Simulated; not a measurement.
# LiBr, Hartree-Fock: a self-consistent calculation at fixed positions

Program: an electronic-structure code (development build), plane waves with its own PAW datasets. The cell is a crystal's, with a point defect. It was generated, and needn't be a real material.

## Input

Lengths are in Å, energies in eV and positions fractional. Keys for the starting density, mixing and convergence are left out.

```yaml
crystal:
  lattice:
    - [-0.02951, 2.852907, 2.732986]
    - [2.80899, -0.040778, 2.744254]
    - [2.784766, 2.839951, -0.016554]
  atoms:
    - { symbol: Li, position: [0.002674, 0.014872, 0.989935] }
    - { symbol: Br, position: [0.493423, 0.504805, 0.509287] }
kpoints:
  mp_grid: { grid: [3, 3, 3], shift: [0, 0, 0] }
magnetization:
  spin_polarized: false
scf:
  occupations: { method: fermi_dirac, width: 0.0153 }
hamiltonian:
  pseudopotentials: { kind: paw }
  xc: hf
basis:
  ecutwfc: 420
```

## Result

The hybrid ran on the mesh above. Its free energy and density were then corrected to a 6×6×6 mesh, by adding the change that a PBE run showed between the two meshes.

- Free energy: -2950.6099 eV per cell, -1475.3050 eV per atom (its zero depends on the PAW datasets)
- Valence electrons: 10
- k-points at the start of the run: 14
- Spin: not polarised

Electrons near each atom are the smooth valence density's integral over a sphere (radii in Å: Li 1.40, Br 1.40). The spheres may overlap, only waves up to 11 Å⁻¹ are summed, and the values aren't ionic charges.

| Atom | Electrons |
|---|---|
| Li 1 | 2.40 |
| Br 2 | 6.18 |

Long-wave Fourier components of the smooth valence density, as its integral over the cell times exp(-iG·r), in electrons:

| h k l | d, Å | Re | Im |
|---|---|---|---|
| 0 1 0 | 3.270 | -1.52 | -0.08 |
| 1 0 0 | 3.253 | -1.49 | -0.18 |
| 0 0 1 | 3.234 | -1.46 | 0.32 |
| 1 1 1 | 3.209 | -1.42 | 0.07 |
| 1 0 1 | 2.866 | 4.39 | 0.04 |
| 0 1 1 | 2.811 | 4.25 | -0.27 |
| 1 1 0 | 2.747 | 4.09 | -0.17 |
| 1 -1 0 | 2.026 | 2.27 | 0.17 |
| 0 1 -1 | 1.993 | 2.17 | -0.22 |
| 1 1 2 | 1.988 | 2.18 | -0.05 |
| 2 1 1 | 1.973 | 2.13 | -0.10 |
| 1 0 -1 | 1.967 | 2.10 | -0.06 |
| 1 2 1 | 1.963 | 2.08 | -0.26 |
| 1 -1 1 | 1.732 | 1.22 | 0.19 |

This state isn't known to be the ground state.
